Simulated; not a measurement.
# InAgCs2Cl6, PBE: a self-consistent calculation at fixed positions

Program: an electronic-structure code (development build), plane waves with its own PAW datasets. The cell is a known structure type with other elements put in, at an estimated volume. It was generated, and needn't be a real material.

## Input

Lengths are in Å, energies in eV and positions fractional. Keys for the starting density, mixing and convergence are left out.

```yaml
crystal:
  lattice:
    - [0.0, 5.365154, 5.365154]
    - [5.365154, 0.0, 5.365154]
    - [5.365154, 5.365154, 0.0]
  atoms:
    - { symbol: In, position: [0.0, 0.0, 0.0] }
    - { symbol: Ag, position: [0.5, 0.5, 0.5] }
    - { symbol: Cs, position: [0.75, 0.75, 0.75] }
    - { symbol: Cs, position: [0.25, 0.25, 0.25] }
    - { symbol: Cl, position: [0.7522, 0.7522, 0.2478] }
    - { symbol: Cl, position: [0.2478, 0.2478, 0.7522] }
    - { symbol: Cl, position: [0.2478, 0.7522, 0.7522] }
    - { symbol: Cl, position: [0.7522, 0.2478, 0.2478] }
    - { symbol: Cl, position: [0.7522, 0.2478, 0.7522] }
    - { symbol: Cl, position: [0.2478, 0.7522, 0.2478] }
kpoints:
  mp_grid: { grid: [3, 3, 3], shift: [0.0, 0.0, 0.0] }
magnetization:
  spin_polarized: false
scf:
  occupations: { method: fermi_dirac }
  lower_state_search: "off"
hamiltonian:
  pseudopotentials: { kind: paw }
  xc: pbe
basis:
  ecutwfc: 420
```

## Result

- Free energy: -31020.6972 eV per cell, -3102.0697 eV per atom (its zero depends on the PAW datasets)
- Energy extrapolated to zero smearing: -31020.6914 eV per cell
- Valence electrons: 92
- k-points at the start of the run: 4
- Spin: not polarised

Electrons near each atom are the smooth valence density's integral over a sphere (radii in Å: In 1.40, Ag 1.40, Cs 1.40, Cl 1.28). The spheres may overlap, only waves up to 11 Å⁻¹ are summed, and the values aren't ionic charges.

| Atom | Electrons |
|---|---|
| In 1 | 11.18 |
| Ag 2 | 17.85 |
| Cs 3 | 6.67 |
| Cs 4 | 6.67 |
| Cl 5 | 6.19 |
| Cl 6 | 6.19 |
| Cl 7 | 6.19 |
| Cl 8 | 6.19 |
| Cl 9 | 6.19 |
| Cl 10 | 6.19 |

Long-wave Fourier components of the smooth valence density, as its integral over the cell times exp(-iG·r), in electrons:

| h k l | d, Å | Re | Im |
|---|---|---|---|
| 0 0 1 | 6.195 | -5.52 | 0.00 |
| 0 1 0 | 6.195 | -5.52 | 0.00 |
| 1 0 0 | 6.195 | -5.52 | 0.00 |
| 1 1 1 | 6.195 | -5.52 | 0.00 |
| 0 1 1 | 5.365 | 26.1 | 0.00 |
| 1 0 1 | 5.365 | 26.1 | 0.00 |
| 1 1 0 | 5.365 | 26.1 | 0.00 |
| 0 1 -1 | 3.794 | 22.8 | 0.00 |
| 1 0 -1 | 3.794 | 22.8 | 0.00 |
| 1 1 2 | 3.794 | 22.8 | 0.00 |
| 1 2 1 | 3.794 | 22.8 | 0.00 |
| 1 -1 0 | 3.794 | 22.8 | 0.00 |
| 2 1 1 | 3.794 | 22.8 | 0.00 |
| 0 1 2 | 3.235 | -5.48 | 0.00 |

This state isn't known to be the ground state.
